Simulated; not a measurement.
# CoCl2B2, PBE: a self-consistent calculation at fixed positions

Program: an electronic-structure code (development build), plane waves with its own PAW datasets. The cell is a known structure type with other elements put in, then strained and with its atoms displaced. It was generated, and needn't be a real material.

## Input

Lengths are in Å, energies in eV and positions fractional. Keys for the starting density, mixing and convergence are left out.

```yaml
crystal:
  lattice:
    - [0.02051, 0.050436, 3.580289]
    - [3.981257, -2.537103, 1.776754]
    - [3.940826, 2.506223, -1.73108]
  atoms:
    - { symbol: Co, position: [0.986071, 0.031558, 0.951917] }
    - { symbol: Cl, position: [0.498566, 0.73635, 0.640366] }
    - { symbol: Cl, position: [0.511487, 0.254237, 0.31948] }
    - { symbol: B, position: [0.822847, 0.704371, 0.371132] }
    - { symbol: B, position: [0.23288, 0.288328, 0.749197] }
kpoints:
  mp_grid: { grid: [6, 4, 4], shift: [0.0, 0.5, 0.5] }
magnetization:
  spin_polarized: false
scf:
  occupations: { method: fermi_dirac }
  lower_state_search: "off"
hamiltonian:
  pseudopotentials: { kind: paw }
  xc: pbe
basis:
  ecutwfc: 420
```

## Result

- Free energy: -7590.4328 eV per cell, -1518.0866 eV per atom (its zero depends on the PAW datasets)
- Energy extrapolated to zero smearing: -7590.3351 eV per cell
- Valence electrons: 37
- k-points at the start of the run: 48
- Spin: not polarised

Electrons near each atom are the smooth valence density's integral over a sphere (radii in Å: Co 1.39, Cl 1.28, B 1.15). The spheres may overlap, only waves up to 11 Å⁻¹ are summed, and the values aren't ionic charges.

| Atom | Electrons |
|---|---|
| Co 1 | 16.30 |
| Cl 2 | 6.26 |
| Cl 3 | 6.14 |
| B 4 | 2.34 |
| B 5 | 2.41 |

Long-wave Fourier components of the smooth valence density, as its integral over the cell times exp(-iG·r), in electrons:

| h k l | d, Å | Re | Im |
|---|---|---|---|
| 0 1 0 | 4.299 | 12.5 | -3.03 |
| 0 0 1 | 4.268 | 7.26 | 4.15 |
| 0 1 1 | 3.961 | 9.95 | -0.87 |
| 1 1 0 | 3.276 | 10.8 | -1.11 |
| 1 0 -1 | 3.247 | 13.7 | -3.88 |
| 1 0 0 | 2.968 | 6.25 | 1.20 |
| 1 1 -1 | 2.890 | 6.14 | -4.06 |
| 0 1 -1 | 2.546 | 13.4 | -6.52 |
| 1 1 1 | 2.381 | 14.9 | 2.21 |
| 1 -1 -1 | 2.369 | 14.9 | -0.93 |
| 0 2 1 | 2.352 | 13.3 | -0.51 |
| 1 2 0 | 2.350 | 15.1 | -3.30 |
| 0 1 2 | 2.336 | 13.5 | 6.03 |
| 1 0 -2 | 2.319 | 11.8 | -5.62 |

This state isn't known to be the ground state.
